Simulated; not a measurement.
# Rh3B2Nd, a composed functional: a self-consistent calculation at fixed positions

Program: an electronic-structure code (development build), plane waves with its own PAW datasets. The cell is strained, with displaced atoms. It was generated, and needn't be a real material.

## Input

Lengths are in Å, energies in eV and positions fractional. Keys for the starting density, mixing and convergence are left out.

```yaml
crystal:
  lattice:
    - [5.598368, -0.013971, -0.057848]
    - [-2.811284, 4.938388, -0.030994]
    - [-0.033138, -0.039633, 3.174491]
  atoms:
    - { symbol: Rh, position: [0.528368, 0.009297, 0.476154] }
    - { symbol: Rh, position: [0.527611, 0.514409, 0.54018] }
    - { symbol: Rh, position: [0.009836, 0.490254, 0.606321] }
    - { symbol: B, position: [0.319912, 0.636735, 0.10079] }
    - { symbol: B, position: [0.598991, 0.332742, 0.021666] }
    - { symbol: Nd, position: [0.991858, 0.009247, 0.028851] }
kpoints:
  mp_grid: { grid: [4, 4, 6], shift: [0.5, 0.5, 0.5] }
magnetization:
  spin_polarized: false
scf:
  occupations: { method: fermi_dirac }
  lower_state_search: "off"
hamiltonian:
  pseudopotentials: { kind: paw }
  xc: { exchange: b88, correlation: pbe }
basis:
  ecutwfc: 420
```

## Result

- Free energy: -26932.0544 eV per cell, -4488.6757 eV per atom (its zero depends on the PAW datasets)
- Energy extrapolated to zero smearing: -26931.7430 eV per cell
- Valence electrons: 71
- k-points at the start of the run: 48
- Spin: not polarised

Electrons near each atom are the smooth valence density's integral over a sphere (radii in Å: Rh 1.40, B 1.15, Nd 1.40). The spheres may overlap, only waves up to 11 Å⁻¹ are summed, and the values aren't ionic charges.

| Atom | Electrons |
|---|---|
| Rh 1 | 16.36 |
| Rh 2 | 16.69 |
| Rh 3 | 16.36 |
| B 4 | 2.87 |
| B 5 | 2.96 |
| Nd 6 | 11.59 |

Long-wave Fourier components of the smooth valence density, as its integral over the cell times exp(-iG·r), in electrons:

| h k l | d, Å | Re | Im |
|---|---|---|---|
| 0 1 0 | 4.930 | -6.50 | -1.26 |
| 1 -1 0 | 4.879 | -5.03 | 3.19 |
| 1 0 0 | 4.857 | -6.31 | 3.86 |
| 0 0 1 | 3.173 | -21.2 | 5.70 |
| 1 -2 0 | 2.841 | -2.25 | -0.09 |
| 1 1 0 | 2.828 | -2.07 | 0.60 |
| 2 -1 0 | 2.799 | -2.29 | 3.40 |
| 0 1 -1 | 2.699 | 11.4 | 10.0 |
| 1 0 -1 | 2.694 | 15.6 | -7.22 |
| 1 -1 -1 | 2.667 | 12.4 | 1.81 |
| 1 -1 1 | 2.653 | 12.7 | -3.75 |
| 0 1 1 | 2.639 | 11.9 | -10.6 |
| 1 0 1 | 2.620 | 14.7 | 1.71 |
| 0 2 0 | 2.465 | 30.4 | -2.19 |

This state isn't known to be the ground state.
